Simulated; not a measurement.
# Cl6Ni2, PBE: a self-consistent calculation at fixed positions

Program: an electronic-structure code (development build), plane waves with its own PAW datasets. The cell is a known structure type with other elements put in, then strained and with its atoms displaced. It was generated, and needn't be a real material.

## Input

Lengths are in Å, energies in eV and positions fractional. Keys for the starting density, mixing and convergence are left out.

```yaml
crystal:
  lattice:
    - [2.779371, -1.997697, -5.083092]
    - [0.023071, 3.514425, -5.102384]
    - [3.968509, 2.078113, 5.107256]
  atoms:
    - { symbol: Cl, position: [0.921629, 0.588355, 0.756611] }
    - { symbol: Cl, position: [0.227419, 0.929359, 0.736118] }
    - { symbol: Cl, position: [0.593489, 0.252225, 0.760688] }
    - { symbol: Cl, position: [0.08468, 0.426747, 0.257371] }
    - { symbol: Cl, position: [0.780004, 0.048581, 0.274448] }
    - { symbol: Cl, position: [0.423885, 0.744792, 0.232222] }
    - { symbol: Ni, position: [0.002798, 0.002186, 0.017514], spin: 2, spin_axis: [0.58416, 0.3059, 0.75179] }
    - { symbol: Ni, position: [0.504158, 0.519365, 0.507091], spin: -2, spin_axis: [0.58416, 0.3059, 0.75179] }
kpoints:
  mp_grid: { grid: [4, 4, 3], shift: [0.5, 0.5, 0.5] }
magnetization:
  noncollinear: true
  spin_orbit: false
scf:
  occupations: { method: fermi_dirac }
hamiltonian:
  pseudopotentials: { kind: paw }
  xc: pbe
basis:
  ecutwfc: 420
```

## Result

- Free energy: -18157.9434 eV per cell, -2269.7429 eV per atom (its zero depends on the PAW datasets)
- Energy extrapolated to zero smearing: -18157.7471 eV per cell
- Valence electrons: 78
- k-points at the start of the run: 24
- Spin: spinor wavefunctions
- Total spin moment of the cell: about (-0.3, -0.1, -0.4) μB

Electrons near each atom are the smooth valence density's integral over a sphere (radii in Å: Cl 1.28, Ni 1.38). The spheres may overlap, only waves up to 11 Å⁻¹ are summed, and the values aren't ionic charges. The spin moments are the program's own, under a smooth weight round each atom that overlaps its neighbours', so an atom can show some of a neighbour's spin and they needn't add up to the total.

| Atom | Electrons | Spin moment (x, y, z), μB |
|---|---|---|
| Cl 1 | 6.07 | -0.03, -0.01, -0.04 |
| Cl 2 | 6.04 | -0.05, -0.03, -0.06 |
| Cl 3 | 6.06 | -0.02, -0.01, -0.02 |
| Cl 4 | 6.05 | -0.02, -0.01, -0.03 |
| Cl 5 | 6.03 | -0.02, -0.01, -0.02 |
| Cl 6 | 6.08 | -0.02, -0.01, -0.02 |
| Ni 7 | 16.97 | 0.69, 0.36, 0.89 |
| Ni 8 | 16.89 | -0.78, -0.41, -1.01 |

Long-wave Fourier components of the smooth valence density, as its integral over the cell times exp(-iG·r), in electrons:

| h k l | d, Å | Re | Im |
|---|---|---|---|
| 0 0 1 | 5.799 | -0.45 | -0.98 |
| 0 1 0 | 5.154 | 0.47 | 2.87 |
| 1 1 -1 | 5.096 | -0.18 | 1.44 |
| 1 0 0 | 5.055 | 1.92 | 0.41 |
| 1 0 -1 | 4.561 | 30.0 | 1.42 |
| 1 1 0 | 4.555 | 31.1 | -2.06 |
| 0 1 -1 | 4.529 | 28.1 | 0.68 |
| 0 1 1 | 3.410 | 28.1 | -3.63 |
| 1 1 -2 | 3.366 | 30.4 | 1.99 |
| 1 0 1 | 3.339 | 26.8 | -2.81 |
| 1 2 -1 | 3.098 | 15.0 | -2.43 |
| 1 -1 0 | 3.081 | 18.4 | 1.51 |
| 2 1 -1 | 3.064 | 15.8 | -0.53 |
| 1 0 -2 | 2.930 | 0.67 | 0.86 |

This state isn't known to be the ground state.
